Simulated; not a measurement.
# Ag2F6Rb2, r2SCAN: a self-consistent calculation at fixed positions

Program: an electronic-structure code (development build), plane waves with its own PAW datasets. The cell matches entry 1509323 of the Crystallography Open Database, at 1.035 times its volume per atom.

## Input

Lengths are in Å, energies in eV and positions fractional. Keys for the starting density, mixing and convergence are left out.

```yaml
crystal:
  lattice:
    - [-3.204189, 3.204189, 4.26888]
    - [3.204189, -3.204189, 4.26888]
    - [3.204189, 3.204189, -4.26888]
  atoms:
    - { symbol: Ag, position: [0.5, 0.0, 0.5] }
    - { symbol: Ag, position: [0.0, 0.5, 0.5] }
    - { symbol: F, position: [0.75, 0.25, 0.5] }
    - { symbol: F, position: [0.25, 0.75, 0.5] }
    - { symbol: Rb, position: [0.25, 0.25, 0.0] }
    - { symbol: Rb, position: [0.75, 0.75, 0.0] }
    - { symbol: F, position: [0.73, 0.23, 0.96] }
    - { symbol: F, position: [0.23, 0.27, 0.5] }
    - { symbol: F, position: [0.27, 0.77, 0.04] }
    - { symbol: F, position: [0.77, 0.73, 0.5] }
kpoints:
  mp_grid: { grid: [4, 4, 4], shift: [0.0, 0.0, 0.0] }
magnetization:
  spin_polarized: false
scf:
  occupations: { method: fermi_dirac }
  lower_state_search: "off"
hamiltonian:
  pseudopotentials: { kind: paw }
  xc: r2scan
basis:
  ecutwfc: 500
```

## Result

- Free energy: -26625.6199 eV per cell, -2662.5620 eV per atom (its zero depends on the PAW datasets)
- Energy extrapolated to zero smearing: -26625.5847 eV per cell
- Valence electrons: 98
- k-points at the start of the run: 13
- Spin: not polarised

Electrons near each atom are the smooth valence density's integral over a sphere (radii in Å: Ag 1.40, F 0.96, Rb 1.40). The spheres may overlap, only waves up to 11 Å⁻¹ are summed, and the values aren't ionic charges.

| Atom | Electrons |
|---|---|
| Ag 1 | 17.99 |
| Ag 2 | 17.99 |
| F 3 | 6.69 |
| F 4 | 6.69 |
| Rb 5 | 7.44 |
| Rb 6 | 7.44 |
| F 7 | 6.68 |
| F 8 | 6.68 |
| F 9 | 6.68 |
| F 10 | 6.68 |

Long-wave Fourier components of the smooth valence density, as its integral over the cell times exp(-iG·r), in electrons:

| h k l | d, Å | Re | Im |
|---|---|---|---|
| 1 -1 0 | 4.531 | -31.9 | 0.00 |
| 0 0 1 | 4.531 | -31.9 | 0.00 |
| 1 1 -1 | 4.269 | 31.2 | 0.00 |
| 1 -1 -1 | 3.204 | 24.4 | 0.00 |
| 1 -1 1 | 3.204 | 24.4 | 0.00 |
| 0 2 -1 | 3.107 | -23.5 | 0.00 |
| 1 1 0 | 3.107 | -23.5 | 0.00 |
| 1 1 -2 | 3.107 | -23.5 | 0.00 |
| 2 0 -1 | 3.107 | -23.5 | 0.00 |
| 2 -1 -1 | 2.717 | -5.06 | 0.00 |
| 0 1 1 | 2.717 | 5.06 | 0.00 |
| 0 1 -2 | 2.717 | -5.06 | 0.00 |
| 1 0 1 | 2.717 | -5.06 | 0.00 |
| 1 0 -2 | 2.717 | 5.06 | 0.00 |

This state isn't known to be the ground state.
